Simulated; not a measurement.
# Pd4GdBi2I, PBE: a self-consistent calculation at fixed positions

Program: an electronic-structure code (development build), plane waves with its own PAW datasets. The cell is a known structure type with other elements put in, at an estimated volume. It was generated, and needn't be a real material.

## Input

Lengths are in Å, energies in eV and positions fractional. Keys for the starting density, mixing and convergence are left out.

```yaml
crystal:
  lattice:
    - [4.11449287, 0.0, 0.0]
    - [0.0, 4.11449287, 0.0]
    - [0.0, 0.0, 10.06491494]
  atoms:
    - { symbol: Pd, position: [0.5, 0.0, 0.855] }
    - { symbol: Pd, position: [0.0, 0.5, 0.855] }
    - { symbol: Pd, position: [0.5, 0.0, 0.145] }
    - { symbol: Pd, position: [0.0, 0.5, 0.145] }
    - { symbol: Gd, position: [0.0, 0.0, 0.0] }
    - { symbol: Bi, position: [0.5, 0.5, 0.7403] }
    - { symbol: Bi, position: [0.5, 0.5, 0.2597] }
    - { symbol: I, position: [0.0, 0.0, 0.5] }
kpoints:
  mp_grid: { grid: [5, 5, 2], shift: [0.5, 0.5, 0.0] }
magnetization:
  spin_polarized: true
scf:
  occupations: { method: fermi_dirac }
hamiltonian:
  pseudopotentials: { kind: paw }
  xc: pbe
basis:
  ecutwfc: 420
```

## Result

- Free energy: -69522.1870 eV per cell, -8690.2734 eV per atom (its zero depends on the PAW datasets)
- Energy extrapolated to zero smearing: -69522.0942 eV per cell
- Valence electrons: 137
- k-points at the start of the run: 12
- Spin: collinear
- Total spin moment of the cell: about 7.1 μB

Electrons near each atom are the smooth valence density's integral over a sphere (radii in Å: Pd 1.40, Gd 1.40, Bi 1.40, I 1.40). The spheres may overlap, only waves up to 11 Å⁻¹ are summed, and the values aren't ionic charges. The spin moments are the program's own, from other spheres that don't overlap.

| Atom | Electrons | Spin moment, μB |
|---|---|---|
| Pd 1 | 18.00 | 0.01 |
| Pd 2 | 18.00 | 0.01 |
| Pd 3 | 18.00 | 0.01 |
| Pd 4 | 18.00 | 0.01 |
| Gd 5 | 16.65 | 6.81 |
| Bi 6 | 13.51 | 0.00 |
| Bi 7 | 13.51 | 0.00 |
| I 8 | 15.03 | 0.00 |

Long-wave Fourier components of the smooth valence density, as its integral over the cell times exp(-iG·r), in electrons:

| h k l | d, Å | Re | Im |
|---|---|---|---|
| 0 0 1 | 10.065 | 41.3 | 0.00 |
| 0 0 2 | 5.032 | -9.81 | 0.00 |
| 0 1 0 | 4.114 | 5.12 | 0.00 |
| 1 0 0 | 4.114 | 5.12 | 0.00 |
| 0 1 1 | 3.809 | 1.59 | 0.00 |
| 0 1 -1 | 3.809 | 1.59 | 0.00 |
| 1 0 1 | 3.809 | 1.59 | 0.00 |
| 1 0 -1 | 3.809 | 1.59 | 0.00 |
| 0 0 3 | 3.355 | -42.8 | 0.00 |
| 0 1 2 | 3.185 | 38.2 | 0.00 |
| 0 1 -2 | 3.185 | 38.2 | 0.00 |
| 1 0 2 | 3.185 | 38.2 | 0.00 |
| 1 0 -2 | 3.185 | 38.2 | 0.00 |
| 1 1 0 | 2.909 | -10.2 | 0.00 |

This state isn't known to be the ground state.
